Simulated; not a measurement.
# RbNbO3, r2SCAN +U: a self-consistent calculation at fixed positions

Program: an electronic-structure code (development build), plane waves with its own PAW datasets. The cell is strained, with displaced atoms. It was generated, and needn't be a real material.

## Input

Lengths are in Å, energies in eV and positions fractional. Keys for the starting density, mixing and convergence are left out.

```yaml
crystal:
  lattice:
    - [-3.962855, -0.01433, -0.010727]
    - [-0.002569, -2.873431, 2.902807]
    - [0.01832, 2.891789, 2.92103]
  atoms:
    - { symbol: Rb, position: [0.980438, 0.042596, 0.037844] }
    - { symbol: Nb, position: [0.503377, 0.502022, 0.514759] }
    - { symbol: O, position: [0.03099, 0.559546, 0.561344] }
    - { symbol: O, position: [0.507858, 0.057647, 0.546171] }
    - { symbol: O, position: [0.512966, 0.582948, 0.05467] }
kpoints:
  mp_grid: { grid: [5, 5, 5], shift: [0.5, 0.0, 0.0] }
magnetization:
  spin_polarized: false
scf:
  occupations: { method: fermi_dirac }
hamiltonian:
  pseudopotentials: { kind: paw }
  xc: r2scan
  hubbard:
    projectors: all-electron-ortho-atomic
    sites: [{ species: Nb, l: d, u_eff: 3.33 }]
    double_counting: amf
basis:
  ecutwfc: 500
```

## Result

- Free energy: -9552.8532 eV per cell, -1910.5706 eV per atom (its zero depends on the PAW datasets)
- Energy extrapolated to zero smearing: -9552.8532 eV per cell
- Valence electrons: 40
- k-points at the start of the run: 63
- Spin: not polarised

Electrons near each atom are the smooth valence density's integral over a sphere (radii in Å: Rb 1.40, Nb 1.40, O 0.95). The spheres may overlap, only waves up to 11 Å⁻¹ are summed, and the values aren't ionic charges.

| Atom | Electrons |
|---|---|
| Rb 1 | 7.59 |
| Nb 2 | 12.04 |
| O 3 | 5.80 |
| O 4 | 5.81 |
| O 5 | 5.75 |

Eigenvalues of the Hubbard occupation matrices (for one spin):

- Nb 2 4d: 0.28 0.29 0.30 0.35 0.35

Long-wave Fourier components of the smooth valence density, as the integral over the cell of the density times exp(-iG·r), in electrons:

| h k l | d, Å | Re | Im |
|---|---|---|---|
| 0 0 1 | 4.110 | -7.88 | 1.10 |
| 0 1 0 | 4.084 | -7.56 | 1.22 |
| 1 0 0 | 3.963 | -8.05 | 0.50 |
| 0 1 1 | 2.912 | 6.71 | 0.48 |
| 0 1 -1 | 2.882 | 5.89 | 1.54 |
| 1 0 -1 | 2.865 | 5.60 | 0.89 |
| 1 1 0 | 2.846 | 5.99 | 0.93 |
| 1 -1 0 | 2.842 | 5.28 | 1.14 |
| 1 0 1 | 2.840 | 6.51 | 1.66 |
| 1 -1 -1 | 2.353 | 6.19 | 7.99 |
| 1 1 1 | 2.341 | 4.80 | -8.90 |
| 1 1 -1 | 2.339 | 8.77 | -2.13 |
| 1 -1 1 | 2.323 | 8.80 | 0.57 |
| 0 0 2 | 2.055 | 13.0 | -7.66 |

This state isn't known to be the ground state.
